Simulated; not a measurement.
# Ir4Sn4, r2SCAN with spin-orbit coupling: a self-consistent calculation at fixed positions

Program: an electronic-structure code (development build), plane waves with its own PAW datasets. The cell is a known structure type with other elements put in, at an estimated volume. It was generated, and needn't be a real material.

## Input

Lengths are in Å, energies in eV and positions fractional. Keys for the starting density, mixing and convergence are left out.

```yaml
crystal:
  lattice:
    - [5.916458, 0.0, 0.0]
    - [0.0, 3.674759, 0.0]
    - [0.0, 0.0, 6.530754]
  atoms:
    - { symbol: Ir, position: [0.0053, 0.25, 0.2037], spin: 1, spin_axis: [0.0, 0.0, 1.0] }
    - { symbol: Ir, position: [0.4947, 0.75, 0.7037], spin: 1, spin_axis: [0.0, 0.0, 1.0] }
    - { symbol: Ir, position: [0.5053, 0.25, 0.2963], spin: 1, spin_axis: [0.0, 0.0, 1.0] }
    - { symbol: Ir, position: [0.9947, 0.75, 0.7963], spin: 1, spin_axis: [0.0, 0.0, 1.0] }
    - { symbol: Sn, position: [0.1992, 0.25, 0.5808] }
    - { symbol: Sn, position: [0.3008, 0.75, 0.0808] }
    - { symbol: Sn, position: [0.6992, 0.25, 0.9192] }
    - { symbol: Sn, position: [0.8008, 0.75, 0.4192] }
kpoints:
  mp_grid: { grid: [3, 5, 3], shift: [0.0, 0.5, 0.5] }
magnetization:
  noncollinear: true
  spin_orbit: true
scf:
  occupations: { method: fermi_dirac }
hamiltonian:
  pseudopotentials: { kind: paw_fr }
  xc: r2scan
basis:
  ecutwfc: 500
```

## Result

- Free energy: -71810.5445 eV per cell, -8976.3181 eV per atom (its zero depends on the PAW datasets)
- Energy extrapolated to zero smearing: -71810.5027 eV per cell
- Valence electrons: 124
- k-points at the start of the run: 12
- Spin: spinor wavefunctions, with every site's spin moment under 0.01 μB

Electrons near each atom are the smooth valence density's integral over a sphere (radii in Å: Ir 1.40, Sn 1.40). The spheres may overlap, only waves up to 11 Å⁻¹ are summed, and the values aren't ionic charges.

| Atom | Electrons |
|---|---|
| Ir 1 | 16.21 |
| Ir 2 | 16.21 |
| Ir 3 | 16.21 |
| Ir 4 | 16.21 |
| Sn 5 | 12.62 |
| Sn 6 | 12.62 |
| Sn 7 | 12.62 |
| Sn 8 | 12.62 |

Long-wave Fourier components of the smooth valence density, as the integral over the cell of the density times exp(-iG·r), in electrons:

| h k l | d, Å | Re | Im |
|---|---|---|---|
| 1 0 1 | 4.385 | 3.50 | 0.00 |
| 1 0 -1 | 4.385 | 3.50 | 0.00 |
| 0 0 2 | 3.265 | -17.8 | 0.00 |
| 0 1 1 | 3.203 | -24.0 | 0.00 |
| 0 1 -1 | 3.203 | 24.0 | 0.00 |
| 2 0 0 | 2.958 | 13.6 | 0.00 |
| 1 0 2 | 2.859 | -25.8 | 0.00 |
| 1 0 -2 | 2.859 | 25.8 | 0.00 |
| 1 1 1 | 2.816 | 25.2 | 0.00 |
| 1 1 -1 | 2.816 | 25.2 | 0.00 |
| 1 -1 1 | 2.816 | -25.2 | 0.00 |
| 1 -1 -1 | 2.816 | -25.2 | 0.00 |
| 2 0 1 | 2.695 | 6.33 | 0.00 |
| 2 0 -1 | 2.695 | -6.33 | 0.00 |

This state isn't known to be the ground state.
